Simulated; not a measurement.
# NaBiCs2Cl6, a composed functional: a self-consistent calculation at fixed positions

Program: an electronic-structure code (development build), plane waves with its own PAW datasets. The cell is strained, with displaced atoms. It was generated, and needn't be a real material.

## Input

Lengths are in Å, energies in eV and positions fractional. Keys for the starting density, mixing and convergence are left out.

```yaml
crystal:
  lattice:
    - [0.024534, 5.511062, 5.54287]
    - [5.654171, 0.050222, 5.517182]
    - [5.457615, 5.288818, 0.246778]
  atoms:
    - { symbol: Na, position: [0.006647, 0.003793, 0.993337] }
    - { symbol: Bi, position: [0.501135, 0.504894, 0.494237] }
    - { symbol: Cs, position: [0.256733, 0.248681, 0.249701] }
    - { symbol: Cs, position: [0.747622, 0.748138, 0.749101] }
    - { symbol: Cl, position: [0.742626, 0.247586, 0.253863] }
    - { symbol: Cl, position: [0.253303, 0.746943, 0.251946] }
    - { symbol: Cl, position: [0.25454, 0.749158, 0.753144] }
    - { symbol: Cl, position: [0.753841, 0.243404, 0.751166] }
    - { symbol: Cl, position: [0.247514, 0.249103, 0.742679] }
    - { symbol: Cl, position: [0.749185, 0.747101, 0.252478] }
kpoints:
  mp_grid: { grid: [2, 2, 2], shift: [0, 0, 0] }
magnetization:
  spin_polarized: false
scf:
  occupations: { method: fermi_dirac, width: 0.0734 }
hamiltonian:
  pseudopotentials: { kind: paw }
  xc: { preset: r2scan0, exx: 0.088 }
basis:
  ecutwfc: 500
```

## Result

The hybrid ran on the mesh above. Its free energy and density were then corrected to a 3×3×3 mesh, by adding the change that an r2SCAN run showed between the two meshes.

- Free energy: -31790.0355 eV per cell, -3179.0035 eV per atom (its zero depends on the PAW datasets)
- Valence electrons: 84
- k-points at the start of the run: 8
- Spin: not polarised

Electrons near each atom are the smooth valence density's integral over a sphere (radii in Å: Na 1.40, Bi 1.40, Cs 1.40, Cl 1.28). The spheres may overlap, only waves up to 11 Å⁻¹ are summed, and the values aren't ionic charges.

| Atom | Electrons |
|---|---|
| Na 1 | 8.30 |
| Bi 2 | 12.51 |
| Cs 3 | 6.67 |
| Cs 4 | 6.67 |
| Cl 5 | 6.21 |
| Cl 6 | 6.24 |
| Cl 7 | 6.22 |
| Cl 8 | 6.23 |
| Cl 9 | 6.23 |
| Cl 10 | 6.23 |

Long-wave Fourier components of the smooth valence density, as the integral over the cell of the density times exp(-iG·r), in electrons:

| h k l | d, Å | Re | Im |
|---|---|---|---|
| 1 1 1 | 6.404 | -3.15 | -0.15 |
| 1 0 0 | 6.368 | -5.06 | -0.25 |
| 0 1 0 | 6.319 | -4.16 | 0.13 |
| 0 0 1 | 6.025 | -4.58 | -0.04 |
| 0 1 1 | 5.538 | 18.9 | 0.74 |
| 1 1 0 | 5.398 | 18.8 | -0.87 |
| 1 0 1 | 5.367 | 18.8 | 0.98 |
| 1 2 1 | 3.948 | 16.6 | -0.86 |
| 1 -1 0 | 3.920 | 16.5 | 0.39 |
| 2 1 1 | 3.908 | 16.4 | -0.86 |
| 1 1 2 | 3.792 | 16.1 | 1.33 |
| 1 0 -1 | 3.788 | 16.1 | -1.54 |
| 0 1 -1 | 3.712 | 15.9 | -1.10 |
| 0 2 1 | 3.376 | -1.44 | 0.18 |

This state isn't known to be the ground state.
